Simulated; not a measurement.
# B5As5, r2SCAN: a self-consistent calculation at fixed positions

Program: an electronic-structure code (development build), plane waves with its own PAW datasets. The cell is a slab in vacuum. It was generated, and needn't be a real material.

## Input

Lengths are in Å, energies in eV and positions fractional. Keys for the starting density, mixing and convergence are left out.

```yaml
crystal:
  lattice:
    - [3.467491, 0.0, 0.0]
    - [-1.624734, -5.681112, 0.0]
    - [0.0, 0.0, 23.11013332]
  atoms:
    - { symbol: B, position: [0.86984, 0.164192, 0.36780402] }
    - { symbol: B, position: [0.670945, 0.622087, 0.42925241] }
    - { symbol: B, position: [0.352523, 0.06209, 0.49309198] }
    - { symbol: B, position: [0.06659, 0.517251, 0.55465743] }
    - { symbol: B, position: [0.810885, 0.973351, 0.62359415] }
    - { symbol: As, position: [0.079516, 0.531137, 0.37861645] }
    - { symbol: As, position: [0.800885, 0.967284, 0.44400351] }
    - { symbol: As, position: [0.562026, 0.444206, 0.50354894] }
    - { symbol: As, position: [0.241402, 0.873888, 0.56384671] }
    - { symbol: As, position: [0.007844, 0.314695, 0.63219598] }
kpoints:
  mp_grid: { grid: [5, 3, 1], shift: [0.0, 0.0, 0.0] }
magnetization:
  spin_polarized: false
scf:
  occupations: { method: cold, width: 0.0201 }
  lower_state_search: "off"
hamiltonian:
  pseudopotentials: { kind: paw }
  xc: r2scan
efield:
  axis: 3
  dipole_correction: true
  amplitude: -0.029
basis:
  ecutwfc: 500
```

## Result

- Free energy: -25098.2160 eV per cell, -2509.8216 eV per atom (its zero depends on the PAW datasets)
- Energy extrapolated to zero smearing: -25098.2161 eV per cell
- Valence electrons: 90
- k-points at the start of the run: 8
- Spin: not polarised

Electrons near each atom are the smooth valence density's integral over a sphere (radii in Å: B 1.15, As 1.40). The spheres may overlap, only waves up to 11 Å⁻¹ are summed, and the values aren't ionic charges.

| Atom | Electrons |
|---|---|
| B 1 | 2.37 |
| B 2 | 3.05 |
| B 3 | 2.94 |
| B 4 | 2.89 |
| B 5 | 2.56 |
| As 6 | 14.23 |
| As 7 | 14.50 |
| As 8 | 14.48 |
| As 9 | 14.43 |
| As 10 | 14.11 |

Long-wave Fourier components of the smooth valence density, as its integral over the cell times exp(-iG·r), in electrons:

| h k l | d, Å | Re | Im |
|---|---|---|---|
| 0 0 1 | 23.110 | -75.8 | 1.21 |
| 0 0 2 | 11.555 | 41.5 | -1.03 |
| 0 0 3 | 7.703 | -6.16 | -0.55 |
| 0 0 4 | 5.777 | -13.6 | 2.11 |
| 0 1 0 | 5.681 | -6.87 | -2.59 |
| 0 1 1 | 5.517 | 10.7 | 4.41 |
| 0 1 -1 | 5.517 | -3.14 | -4.55 |
| 0 1 2 | 5.098 | -5.40 | -0.52 |
| 0 1 -2 | 5.098 | 11.3 | 11.6 |
| 0 0 5 | 4.622 | 13.6 | -2.06 |
| 0 1 3 | 4.572 | -4.90 | -4.98 |
| 0 1 -3 | 4.572 | -10.4 | -11.7 |
| 0 1 4 | 4.051 | 11.8 | 7.30 |
| 0 1 -4 | 4.051 | -0.68 | 1.98 |

This state isn't known to be the ground state.
